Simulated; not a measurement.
# Pd3Sn, r2SCAN: a self-consistent calculation at fixed positions

Program: an electronic-structure code (development build), plane waves with its own PAW datasets. The cell is a known structure type with other elements put in, at an estimated volume. It was generated, and needn't be a real material.

## Input

Lengths are in Å, energies in eV and positions fractional. Keys for the starting density, mixing and convergence are left out.

```yaml
crystal:
  lattice:
    - [3.941932, 0.0, 0.0]
    - [0.0, 3.941932, 0.0]
    - [0.0, 0.0, 3.941932]
  atoms:
    - { symbol: Pd, position: [0.5, 0.5, 0.0] }
    - { symbol: Pd, position: [0.0, 0.5, 0.5] }
    - { symbol: Pd, position: [0.5, 0.0, 0.5] }
    - { symbol: Sn, position: [0.0, 0.0, 0.0] }
kpoints:
  mp_grid: { grid: [5, 5, 5], shift: [0.0, 0.0, 0.0] }
magnetization:
  spin_polarized: false
scf:
  occupations: { method: gaussian, width: 0.0146 }
  lower_state_search: "off"
hamiltonian:
  pseudopotentials: { kind: paw }
  xc: r2scan
basis:
  ecutwfc: 500
```

## Result

- Free energy: -26997.7886 eV per cell, -6749.4472 eV per atom (its zero depends on the PAW datasets)
- Energy extrapolated to zero smearing: -26997.7883 eV per cell
- Valence electrons: 68
- k-points at the start of the run: 10
- Spin: not polarised

Electrons near each atom are the smooth valence density's integral over a sphere (radii in Å: Pd 1.40, Sn 1.40). The spheres may overlap, only waves up to 11 Å⁻¹ are summed, and the values aren't ionic charges.

| Atom | Electrons |
|---|---|
| Pd 1 | 17.50 |
| Pd 2 | 17.50 |
| Pd 3 | 17.50 |
| Sn 4 | 12.41 |

Long-wave Fourier components of the smooth valence density, as its integral over the cell times exp(-iG·r), in electrons:

| h k l | d, Å | Re | Im |
|---|---|---|---|
| 0 0 1 | 3.942 | -4.01 | 0.00 |
| 0 1 0 | 3.942 | -4.01 | 0.00 |
| 1 0 0 | 3.942 | -4.01 | 0.00 |
| 0 1 1 | 2.787 | -3.38 | 0.00 |
| 0 1 -1 | 2.787 | -3.38 | 0.00 |
| 1 0 1 | 2.787 | -3.38 | 0.00 |
| 1 0 -1 | 2.787 | -3.38 | 0.00 |
| 1 1 0 | 2.787 | -3.38 | 0.00 |
| 1 -1 0 | 2.787 | -3.38 | 0.00 |
| 1 1 1 | 2.276 | 32.7 | 0.00 |
| 1 1 -1 | 2.276 | 32.7 | 0.00 |
| 1 -1 1 | 2.276 | 32.7 | 0.00 |
| 1 -1 -1 | 2.276 | 32.7 | 0.00 |
| 0 0 2 | 1.971 | 26.8 | 0.00 |

This state isn't known to be the ground state.
